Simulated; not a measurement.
# KAs4O6Br, PBE: a self-consistent calculation at fixed positions

Program: an electronic-structure code (development build), plane waves with its own PAW datasets. The cell is disordered. It was generated, and needn't be a real material.

## Input

Lengths are in Å, energies in eV and positions fractional. Keys for the starting density, mixing and convergence are left out.

```yaml
crystal:
  lattice:
    - [6.461288, 0.238946, 0.076546]
    - [0.07927, 5.685375, 0.075075]
    - [0.504509, 0.005768, 6.474445]
  atoms:
    - { symbol: K, position: [0.980896, 0.691445, 0.273784] }
    - { symbol: As, position: [0.676126, 0.167286, 0.430452] }
    - { symbol: As, position: [0.560559, 0.414433, 0.790782] }
    - { symbol: As, position: [0.489306, 0.531146, 0.204052] }
    - { symbol: As, position: [0.348253, 0.940264, 0.816286] }
    - { symbol: O, position: [0.549254, 0.735707, 0.524248] }
    - { symbol: O, position: [0.391159, 0.94557, 0.306762] }
    - { symbol: O, position: [0.269317, 0.5582, 0.605707] }
    - { symbol: O, position: [0.686998, 0.780833, 0.929155] }
    - { symbol: O, position: [0.259182, 0.205529, 0.115765] }
    - { symbol: O, position: [0.948558, 0.611886, 0.759304] }
    - { symbol: Br, position: [0.90932, 0.20221, 0.977792] }
kpoints:
  mp_grid: { grid: [3, 3, 3], shift: [0.0, 0.0, 0.5] }
magnetization:
  spin_polarized: false
scf:
  occupations: { method: fermi_dirac }
  lower_state_search: "off"
hamiltonian:
  pseudopotentials: { kind: paw }
  xc: pbe
basis:
  ecutwfc: 420
```

## Result

- Free energy: -27129.2639 eV per cell, -2260.7720 eV per atom (its zero depends on the PAW datasets)
- Energy extrapolated to zero smearing: -27129.1200 eV per cell
- Valence electrons: 112
- k-points at the start of the run: 14
- Spin: not polarised

Electrons near each atom are the smooth valence density's integral over a sphere (radii in Å: K 1.40, As 1.40, O 0.95, Br 1.40). The spheres may overlap, only waves up to 11 Å⁻¹ are summed, and the values aren't ionic charges.

| Atom | Electrons |
|---|---|
| K 1 | 7.80 |
| As 2 | 13.50 |
| As 3 | 13.51 |
| As 4 | 13.46 |
| As 5 | 13.29 |
| O 6 | 5.32 |
| O 7 | 5.24 |
| O 8 | 5.25 |
| O 9 | 5.28 |
| O 10 | 5.28 |
| O 11 | 5.19 |
| Br 12 | 5.88 |

Long-wave Fourier components of the smooth valence density, as its integral over the cell times exp(-iG·r), in electrons:

| h k l | d, Å | Re | Im |
|---|---|---|---|
| 0 0 1 | 6.468 | 2.66 | 3.35 |
| 1 0 0 | 6.432 | -34.6 | 3.08 |
| 0 1 0 | 5.679 | -8.49 | 3.99 |
| 1 0 1 | 4.778 | 5.50 | -8.73 |
| 1 0 -1 | 4.371 | 2.29 | -3.91 |
| 1 1 0 | 4.367 | 11.3 | -3.43 |
| 0 1 1 | 4.290 | -3.70 | -1.77 |
| 0 1 -1 | 4.245 | 2.04 | -0.19 |
| 1 -1 0 | 4.155 | -3.39 | -9.25 |
| 1 1 1 | 3.740 | 2.81 | -16.6 |
| 1 -1 1 | 3.578 | 25.2 | -12.5 |
| 1 1 -1 | 3.509 | -13.3 | -12.6 |
| 1 -1 -1 | 3.420 | 9.69 | -0.34 |
| 0 0 2 | 3.234 | -19.0 | 14.1 |

This state isn't known to be the ground state.
